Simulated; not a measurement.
# N2SbTh2, r2SCAN: a self-consistent calculation at fixed positions

Program: an electronic-structure code (development build), plane waves with its own PAW datasets. The cell is strained, with displaced atoms. It was generated, and needn't be a real material.

## Input

Lengths are in Å, energies in eV and positions fractional. Keys for the starting density, mixing and convergence are left out.

```yaml
crystal:
  lattice:
    - [0.046076, 4.10421, 0.013799]
    - [4.084306, 0.046076, -0.013543]
    - [2.087886, 2.05202, -7.005215]
  atoms:
    - { symbol: "N", position: [0.234469, 0.739154, 0.531409] }
    - { symbol: "N", position: [0.730988, 0.240543, 0.492167] }
    - { symbol: Sb, position: [0.999499, 0.026446, 0.994083] }
    - { symbol: Th, position: [0.381113, 0.412343, 0.304618] }
    - { symbol: Th, position: [0.64462, 0.624017, 0.685169] }
kpoints:
  mp_grid: { grid: [5, 5, 3], shift: [0.0, 0.5, 0.5] }
magnetization:
  spin_polarized: false
scf:
  occupations: { method: gaussian, width: 0.0117 }
  lower_state_search: "off"
hamiltonian:
  pseudopotentials: { kind: paw }
  xc: r2scan
basis:
  ecutwfc: 500
```

## Result

- Free energy: -33765.2674 eV per cell, -6753.0535 eV per atom (its zero depends on the PAW datasets)
- Energy extrapolated to zero smearing: -33765.2672 eV per cell
- Valence electrons: 49
- k-points at the start of the run: 38
- Spin: not polarised

Electrons near each atom are the smooth valence density's integral over a sphere (radii in Å: N 1.02, Sb 1.40, Th 1.40). The spheres may overlap, only waves up to 11 Å⁻¹ are summed, and the values aren't ionic charges.

| Atom | Electrons |
|---|---|
| N 1 | 4.91 |
| N 2 | 4.90 |
| Sb 3 | 13.11 |
| Th 4 | 8.53 |
| Th 5 | 8.62 |

Long-wave Fourier components of the smooth valence density, as its integral over the cell times exp(-iG·r), in electrons:

| h k l | d, Å | Re | Im |
|---|---|---|---|
| 0 0 1 | 7.005 | -3.09 | 1.02 |
| 1 0 0 | 3.945 | 2.80 | 0.70 |
| 1 0 1 | 3.931 | 6.88 | 0.71 |
| 0 1 1 | 3.927 | 6.49 | -1.15 |
| 0 1 0 | 3.913 | 1.44 | -0.73 |
| 0 0 2 | 3.503 | 10.3 | -0.89 |
| 1 0 -1 | 3.093 | 15.8 | -1.29 |
| 0 1 2 | 3.084 | 18.9 | -1.41 |
| 1 0 2 | 3.072 | 15.1 | 0.61 |
| 0 1 -1 | 3.064 | 16.6 | -2.66 |
| 1 1 1 | 2.928 | 8.23 | -2.85 |
| 1 -1 0 | 2.862 | 8.46 | 1.35 |
| 1 1 0 | 2.701 | 14.8 | -0.28 |
| 1 1 2 | 2.701 | 9.76 | 0.07 |

This state isn't known to be the ground state.
